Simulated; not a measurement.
# AlSiCl5, a composed functional: a self-consistent calculation at fixed positions

Program: an electronic-structure code (development build), plane waves with its own PAW datasets. The system is an isolated atom, molecule or cluster in a periodic box.

## Input

Lengths are in Å, energies in eV and positions fractional. Keys for the starting density, mixing and convergence are left out.

```yaml
crystal:
  lattice:
    - [11.642551, 0.0, 0.0]
    - [0.0, 12.198812, 0.0]
    - [0.0, 0.0, 13.059628]
  atoms:
    - { symbol: Al, position: [0.502024165, 0.513331725, 0.437374531] }
    - { symbol: Si, position: [0.502524222, 0.567145613, 0.605209503] }
    - { symbol: Cl, position: [0.493185023, 0.645252058, 0.307953521] }
    - { symbol: Cl, position: [0.530966638, 0.329684412, 0.398258521] }
    - { symbol: Cl, position: [0.490392278, 0.4114795, 0.692046479] }
    - { symbol: Cl, position: [0.345436169, 0.670315588, 0.636899592] }
    - { symbol: Cl, position: [0.654563831, 0.653627871, 0.651218343] }
kpoints:
  mp_grid: { grid: [1, 1, 1], shift: [0.0, 0.0, 0.0] }
magnetization:
  spin_polarized: false
scf:
  occupations: { method: gaussian, width: 0.0254 }
  lower_state_search: "off"
hamiltonian:
  pseudopotentials: { kind: paw }
  xc: { exchange: r2scan, correlation: pbe }
basis:
  ecutwfc: 500
```

## Result

- Free energy: -6605.0121 eV per cell, -943.5732 eV per atom (its zero depends on the PAW datasets)
- Energy extrapolated to zero smearing: -6605.0121 eV per cell
- Valence electrons: 42
- k-points at the start of the run: 1
- Spin: not polarised

Electrons near each atom are the smooth valence density's integral over a sphere (radii in Å: Al 1.40, Si 1.40, Cl 1.28). The spheres may overlap, only waves up to 11 Å⁻¹ are summed, and the values aren't ionic charges.

| Atom | Electrons |
|---|---|
| Al 1 | 1.95 |
| Si 2 | 3.51 |
| Cl 3 | 6.18 |
| Cl 4 | 6.18 |
| Cl 5 | 6.21 |
| Cl 6 | 6.19 |
| Cl 7 | 6.24 |

Long-wave Fourier components of the smooth valence density, as its integral over the cell times exp(-iG·r), in electrons:

| h k l | d, Å | Re | Im |
|---|---|---|---|
| 0 0 1 | 13.060 | -23.8 | 7.76 |
| 0 1 0 | 12.199 | -25.9 | 8.95 |
| 1 0 0 | 11.643 | -33.7 | 0.68 |
| 0 1 1 | 8.915 | 9.65 | -9.98 |
| 0 1 -1 | 8.915 | 19.2 | 1.88 |
| 1 0 1 | 8.691 | 19.5 | -3.46 |
| 1 0 -1 | 8.691 | 18.3 | 2.55 |
| 1 1 0 | 8.422 | 22.8 | -4.49 |
| 1 -1 0 | 8.422 | 19.9 | 3.18 |
| 1 1 1 | 7.078 | -12.2 | 3.87 |
| 1 1 -1 | 7.078 | -14.0 | -0.84 |
| 1 -1 1 | 7.078 | -11.3 | 3.80 |
| 1 -1 -1 | 7.078 | -9.52 | -5.02 |
| 0 0 2 | 6.530 | -8.23 | -7.36 |

This state isn't known to be the ground state.
